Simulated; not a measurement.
# B2Ir3Er, PBE: a self-consistent calculation at fixed positions

Program: an electronic-structure code (development build), plane waves with its own PAW datasets. The cell is disordered. It was generated, and needn't be a real material.

## Input

Lengths are in Å, energies in eV and positions fractional. Keys for the starting density, mixing and convergence are left out.

```yaml
crystal:
  lattice:
    - [4.735948, -0.360643, -0.37778]
    - [0.365571, 4.234653, 0.882248]
    - [0.915618, 0.797304, 4.52968]
  atoms:
    - { symbol: B, position: [0.406994, 0.147452, 0.12891] }
    - { symbol: B, position: [0.78896, 0.1292, 0.246777] }
    - { symbol: Ir, position: [0.083679, 0.595035, 0.040659] }
    - { symbol: Ir, position: [0.496167, 0.792616, 0.626068] }
    - { symbol: Ir, position: [0.569866, 0.590138, 0.192498] }
    - { symbol: Er, position: [0.892507, 0.242014, 0.696327] }
kpoints:
  mp_grid: { grid: [4, 5, 4], shift: [0.5, 0.0, 0.0] }
magnetization:
  spin_polarized: false
scf:
  occupations: { method: fermi_dirac }
  lower_state_search: "off"
hamiltonian:
  pseudopotentials: { kind: paw }
  xc: pbe
basis:
  ecutwfc: 420
```

## Result

- Free energy: -48202.3484 eV per cell, -8033.7247 eV per atom (its zero depends on the PAW datasets)
- Energy extrapolated to zero smearing: -48202.0688 eV per cell
- Valence electrons: 79
- k-points at the start of the run: 40
- Spin: not polarised

Electrons near each atom are the smooth valence density's integral over a sphere (radii in Å: B 1.15, Ir 1.40, Er 1.40). The spheres may overlap, only waves up to 11 Å⁻¹ are summed, and the values aren't ionic charges.

| Atom | Electrons |
|---|---|
| B 1 | 2.65 |
| B 2 | 2.98 |
| Ir 3 | 16.28 |
| Ir 4 | 16.24 |
| Ir 5 | 16.44 |
| Er 6 | 20.27 |

Long-wave Fourier components of the smooth valence density, as its integral over the cell times exp(-iG·r), in electrons:

| h k l | d, Å | Re | Im |
|---|---|---|---|
| 1 0 0 | 4.733 | -1.10 | 11.0 |
| 0 0 1 | 4.311 | 3.58 | 6.94 |
| 0 1 0 | 4.013 | -14.1 | 5.73 |
| 0 1 1 | 3.732 | -2.16 | 17.9 |
| 1 0 1 | 3.388 | 3.43 | 3.78 |
| 1 -1 0 | 3.139 | -12.7 | 22.4 |
| 1 0 -1 | 3.018 | 12.8 | -17.0 |
| 1 1 1 | 3.010 | 7.86 | 19.6 |
| 1 1 0 | 2.988 | 8.17 | -18.7 |
| 1 -1 -1 | 2.857 | 14.9 | 4.21 |
| 0 1 -1 | 2.500 | -20.6 | -5.08 |
| 2 0 0 | 2.366 | 18.1 | 0.97 |
| 1 -1 1 | 2.306 | -13.8 | -20.9 |
| 0 1 2 | 2.300 | 1.90 | 14.5 |

This state isn't known to be the ground state.
